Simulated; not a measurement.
# Er2Zn6Ge3, PBE: a self-consistent calculation at fixed positions

Program: an electronic-structure code (development build), plane waves with its own PAW datasets. The cell is a known structure type with other elements put in, then strained and with its atoms displaced. It was generated, and needn't be a real material.

## Input

Lengths are in Å, energies in eV and positions fractional. Keys for the starting density, mixing and convergence are left out.

```yaml
crystal:
  lattice:
    - [3.752216, 6.46559, 0.022716]
    - [-3.770968, 6.476417, -0.065585]
    - [0.046854, -0.013133, 4.037633]
  atoms:
    - { symbol: Er, position: [0.35773, 0.325702, 0.93703] }
    - { symbol: Er, position: [0.664974, 0.674157, 0.948567] }
    - { symbol: Zn, position: [0.700859, 0.278481, 0.494312] }
    - { symbol: Zn, position: [0.259151, 0.990503, 0.533008] }
    - { symbol: Zn, position: [0.991055, 0.698763, 0.483471] }
    - { symbol: Ge, position: [0.406482, 0.626437, 0.508317] }
    - { symbol: Ge, position: [0.615893, 0.016947, 0.516139] }
    - { symbol: Ge, position: [0.986664, 0.365561, 0.494643] }
    - { symbol: Zn, position: [0.198444, 0.842907, 0.998208] }
    - { symbol: Zn, position: [0.784009, 0.981995, 0.952554] }
    - { symbol: Zn, position: [0.003952, 0.188647, 0.005551] }
kpoints:
  mp_grid: { grid: [3, 3, 5], shift: [0.5, 0.5, 0.5] }
magnetization:
  spin_polarized: false
scf:
  occupations: { method: fermi_dirac }
  lower_state_search: "off"
hamiltonian:
  pseudopotentials: { kind: paw }
  xc: pbe
basis:
  ecutwfc: 420
```

## Result

- Free energy: -56973.1000 eV per cell, -5179.3727 eV per atom (its zero depends on the PAW datasets)
- Energy extrapolated to zero smearing: -56972.5360 eV per cell
- Valence electrons: 158
- k-points at the start of the run: 23
- Spin: not polarised

Electrons near each atom are the smooth valence density's integral over a sphere (radii in Å: Er 1.40, Zn 1.40, Ge 1.40). The spheres may overlap, only waves up to 11 Å⁻¹ are summed, and the values aren't ionic charges.

| Atom | Electrons |
|---|---|
| Er 1 | 20.01 |
| Er 2 | 20.06 |
| Zn 3 | 11.47 |
| Zn 4 | 11.53 |
| Zn 5 | 11.24 |
| Ge 6 | 13.17 |
| Ge 7 | 13.44 |
| Ge 8 | 13.26 |
| Zn 9 | 11.59 |
| Zn 10 | 11.71 |
| Zn 11 | 11.66 |

Long-wave Fourier components of the smooth valence density, as its integral over the cell times exp(-iG·r), in electrons:

| h k l | d, Å | Re | Im |
|---|---|---|---|
| 0 1 0 | 6.511 | 3.78 | -1.28 |
| 1 0 0 | 6.495 | -6.07 | 4.26 |
| 1 1 0 | 6.471 | 0.22 | -3.59 |
| 0 0 1 | 4.037 | -1.77 | 16.7 |
| 1 -1 0 | 3.761 | 7.08 | 9.46 |
| 1 2 0 | 3.747 | 11.4 | 10.7 |
| 2 1 0 | 3.738 | -5.92 | -26.6 |
| 0 1 -1 | 3.467 | 2.85 | 1.22 |
| 1 0 1 | 3.455 | -2.87 | -9.80 |
| 1 1 -1 | 3.435 | -1.21 | 5.38 |
| 1 1 1 | 3.415 | -6.03 | -4.26 |
| 1 0 -1 | 3.403 | -2.33 | 7.52 |
| 0 1 1 | 3.395 | 3.23 | 2.41 |
| 0 2 0 | 3.256 | -16.9 | 0.49 |

This state isn't known to be the ground state.
